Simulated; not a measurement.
# BrBi2O4Yb, r2SCAN +U: a self-consistent calculation at fixed positions

Program: an electronic-structure code (development build), plane waves with its own PAW datasets. The cell is strained, with displaced atoms. It was generated, and needn't be a real material.

## Input

Lengths are in Å, energies in eV and positions fractional. Keys for the starting density, mixing and convergence are left out.

```yaml
crystal:
  lattice:
    - [3.930409, -0.055663, 0.012472]
    - [-0.055663, 3.929776, -0.020561]
    - [0.029585, -0.048774, 9.292059]
  atoms:
    - { symbol: Br, position: [0.016167, 0.9661, 0.503367] }
    - { symbol: Bi, position: [0.517155, 0.504789, 0.731743] }
    - { symbol: Bi, position: [0.536384, 0.457445, 0.265325] }
    - { symbol: O, position: [0.483232, 0.970964, 0.869503] }
    - { symbol: O, position: [0.01429, 0.486852, 0.856043] }
    - { symbol: O, position: [0.473183, 0.997034, 0.139037] }
    - { symbol: O, position: [0.967395, 0.506269, 0.173916] }
    - { symbol: Yb, position: [0.980317, 0.030763, 0.012397] }
kpoints:
  mp_grid: { grid: [5, 5, 2], shift: [0.5, 0.0, 0.0] }
magnetization:
  spin_polarized: true
scf:
  occupations: { method: fermi_dirac, width: 0.0594 }
hamiltonian:
  pseudopotentials: { kind: paw }
  xc: r2scan
  hubbard:
    projectors: all-electron-ortho-atomic
    sites: [{ species: Yb, l: f, u: 7.1, j: 0.89 }]
basis:
  ecutwfc: 500
```

## Result

- Free energy: -43699.5218 eV per cell, -5462.4402 eV per atom (its zero depends on the PAW datasets)
- Energy extrapolated to zero smearing: -43699.5218 eV per cell
- Valence electrons: 85
- k-points at the start of the run: 26
- Spin: collinear
- Total spin moment of the cell: about 1.0 μB

Electrons near each atom are the smooth valence density's integral over a sphere (radii in Å: Br 1.40, Bi 1.40, O 0.95, Yb 1.40). The spheres may overlap, only waves up to 11 Å⁻¹ are summed, and the values aren't ionic charges. The spin moments are the program's own, from other spheres that don't overlap.

| Atom | Electrons | Spin moment, μB |
|---|---|---|
| Br 1 | 6.09 | 0.00 |
| Bi 2 | 12.60 | 0.00 |
| Bi 3 | 12.98 | 0.00 |
| O 4 | 5.67 | 0.01 |
| O 5 | 5.68 | 0.00 |
| O 6 | 5.74 | 0.00 |
| O 7 | 5.83 | 0.00 |
| Yb 8 | 21.86 | 0.98 |

Eigenvalues of the Hubbard occupation matrices (spin up; spin down):

- Yb 8 4f: 1.00 1.00 1.00 1.00 1.00 1.00 1.00; 0.03 1.00 1.00 1.00 1.00 1.00 1.00

Long-wave Fourier components of the smooth valence density, as the integral over the cell of the density times exp(-iG·r), in electrons:

| h k l | d, Å | Re | Im |
|---|---|---|---|
| 0 0 1 | 9.291 | 27.4 | -2.44 |
| 0 0 2 | 4.646 | -2.65 | -2.66 |
| 1 0 0 | 3.929 | 3.30 | 4.25 |
| 0 1 0 | 3.928 | 3.06 | -4.16 |
| 0 1 -1 | 3.632 | 20.1 | -2.25 |
| 1 0 1 | 3.627 | 16.9 | -0.14 |
| 1 0 -1 | 3.611 | 12.5 | 3.34 |
| 0 1 1 | 3.605 | 14.0 | -4.78 |
| 0 0 3 | 3.097 | 1.71 | -0.30 |
| 0 1 -2 | 3.015 | 36.6 | 2.27 |
| 1 0 2 | 3.009 | 32.5 | -2.76 |
| 1 0 -2 | 2.991 | 30.1 | 0.60 |
| 0 1 2 | 2.985 | 35.8 | -3.74 |
| 1 -1 0 | 2.818 | 13.8 | -0.56 |

This state isn't known to be the ground state.
